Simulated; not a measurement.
# N2Ge2Ca6, r2SCAN with spin-orbit coupling: a self-consistent calculation at fixed positions

Program: an electronic-structure code (development build), plane waves with its own PAW datasets. The cell is strained, with displaced atoms. It was generated, and needn't be a real material.

## Input

Lengths are in Å, energies in eV and positions fractional. Keys for the starting density, mixing and convergence are left out.

```yaml
crystal:
  lattice:
    - [4.893818, 0.12705, -4.936694]
    - [0.033569, 4.871883, -0.093481]
    - [4.746132, -0.059911, 4.789007]
  atoms:
    - { symbol: "N", position: [0.005601, 0.439147, 0.510888] }
    - { symbol: "N", position: [0.48931, 0.528202, 0.003567] }
    - { symbol: Ge, position: [0.00482, 0.986212, 0.995567] }
    - { symbol: Ge, position: [0.481299, 0.977235, 0.485666] }
    - { symbol: Ca, position: [0.215928, 0.486272, 0.740849] }
    - { symbol: Ca, position: [0.733347, 0.506903, 0.23158] }
    - { symbol: Ca, position: [0.963495, 0.980821, 0.531083] }
    - { symbol: Ca, position: [0.498021, 0.010786, 0.975052] }
    - { symbol: Ca, position: [0.241272, 0.498489, 0.256273] }
    - { symbol: Ca, position: [0.738609, 0.519718, 0.757295] }
kpoints:
  mp_grid: { grid: [3, 4, 3], shift: [0.0, 0.0, 0.0] }
magnetization:
  noncollinear: true
  spin_orbit: true
scf:
  occupations: { method: gaussian, width: 0.0198 }
hamiltonian:
  pseudopotentials: { kind: paw_fr }
  xc: r2scan
basis:
  ecutwfc: 500
```

## Result

- Free energy: -20304.1962 eV per cell, -2030.4196 eV per atom (its zero depends on the PAW datasets)
- Energy extrapolated to zero smearing: -20304.1953 eV per cell
- Valence electrons: 98
- k-points at the start of the run: 19
- Spin: spinor wavefunctions, with every site's spin moment under 0.01 μB

Electrons near each atom are the smooth valence density's integral over a sphere (radii in Å: N 1.02, Ge 1.40, Ca 1.40). The spheres may overlap, only waves up to 11 Å⁻¹ are summed, and the values aren't ionic charges.

| Atom | Electrons |
|---|---|
| N 1 | 4.82 |
| N 2 | 4.79 |
| Ge 3 | 12.78 |
| Ge 4 | 12.76 |
| Ca 5 | 8.63 |
| Ca 6 | 8.52 |
| Ca 7 | 8.55 |
| Ca 8 | 8.49 |
| Ca 9 | 8.48 |
| Ca 10 | 8.51 |

Long-wave Fourier components of the smooth valence density, as its integral over the cell times exp(-iG·r), in electrons:

| h k l | d, Å | Re | Im |
|---|---|---|---|
| 1 0 0 | 6.947 | 0.68 | -0.44 |
| 0 0 1 | 6.741 | 0.68 | 2.49 |
| 0 1 0 | 4.869 | -0.15 | 2.79 |
| 1 0 -1 | 4.859 | 0.35 | -2.49 |
| 1 0 1 | 4.818 | -0.93 | 4.60 |
| 1 1 0 | 4.058 | -2.25 | -1.78 |
| 0 1 -1 | 3.980 | -0.61 | -0.93 |
| 1 -1 0 | 3.920 | 1.32 | 2.19 |
| 0 1 1 | 3.915 | -0.38 | 2.16 |
| 1 1 -1 | 3.507 | 17.1 | 2.01 |
| 2 0 0 | 3.474 | 16.4 | -0.51 |
| 1 1 1 | 3.447 | 16.2 | -0.27 |
| 1 -1 1 | 3.403 | 16.2 | -3.97 |
| 1 -1 -1 | 3.376 | 16.3 | -5.74 |

A later search on this cell and these settings reached a state 1.2 meV per atom lower, so the state above isn't the ground state.
